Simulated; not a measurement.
# O2Eu2Cl2, r2SCAN: a self-consistent calculation at fixed positions

Program: an electronic-structure code (development build), plane waves with its own PAW datasets. The cell matches entry 1542170 of the Crystallography Open Database, at 0.996 times its volume per atom.

## Input

Lengths are in Å, energies in eV and positions fractional. Keys for the starting density, mixing and convergence are left out.

```yaml
crystal:
  lattice:
    - [3.959155, 0.0, 0.0]
    - [0.0, 3.959155, 0.0]
    - [0.0, 0.0, 6.685804]
  atoms:
    - { symbol: O, position: [0.0, 0.0, 0.0] }
    - { symbol: O, position: [0.5, 0.5, 0.0] }
    - { symbol: Eu, position: [0.0, 0.5, 0.17] }
    - { symbol: Eu, position: [0.5, 0.0, 0.83] }
    - { symbol: Cl, position: [0.0, 0.5, 0.63] }
    - { symbol: Cl, position: [0.5, 0.0, 0.37] }
kpoints:
  mp_grid: { grid: [5, 5, 3], shift: [0.0, 0.0, 0.0] }
magnetization:
  spin_polarized: false
scf:
  occupations: { method: fermi_dirac }
  lower_state_search: "off"
hamiltonian:
  pseudopotentials: { kind: paw }
  xc: r2scan
basis:
  ecutwfc: 500
```

## Result

- Free energy: -20862.7769 eV per cell, -3477.1295 eV per atom (its zero depends on the PAW datasets)
- Energy extrapolated to zero smearing: -20862.5334 eV per cell
- Valence electrons: 60
- k-points at the start of the run: 12
- Spin: not polarised

Electrons near each atom are the smooth valence density's integral over a sphere (radii in Å: O 0.95, Eu 1.40, Cl 1.28). The spheres may overlap, only waves up to 11 Å⁻¹ are summed, and the values aren't ionic charges.

| Atom | Electrons |
|---|---|
| O 1 | 5.75 |
| O 2 | 5.75 |
| Eu 3 | 14.76 |
| Eu 4 | 14.76 |
| Cl 5 | 6.27 |
| Cl 6 | 6.27 |

Long-wave Fourier components of the smooth valence density, as its integral over the cell times exp(-iG·r), in electrons:

| h k l | d, Å | Re | Im |
|---|---|---|---|
| 0 0 1 | 6.686 | 17.2 | 0.00 |
| 0 1 1 | 3.407 | 0.00 | 12.5 |
| 0 1 -1 | 3.407 | 0.00 | -12.5 |
| 1 0 1 | 3.407 | 0.00 | -12.5 |
| 1 0 -1 | 3.407 | 0.00 | 12.5 |
| 0 0 2 | 3.343 | -1.93 | 0.00 |
| 1 1 0 | 2.800 | -15.6 | 0.00 |
| 1 -1 0 | 2.800 | -15.6 | 0.00 |
| 1 1 1 | 2.582 | 4.01 | 0.00 |
| 1 1 -1 | 2.582 | 4.01 | 0.00 |
| 1 -1 1 | 2.582 | 4.01 | 0.00 |
| 1 -1 -1 | 2.582 | 4.01 | 0.00 |
| 0 1 2 | 2.554 | 0.00 | 19.2 |
| 0 1 -2 | 2.554 | 0.00 | -19.2 |

A later search on this cell and these settings reached a state 234 meV per atom lower, so the state above isn't the ground state.
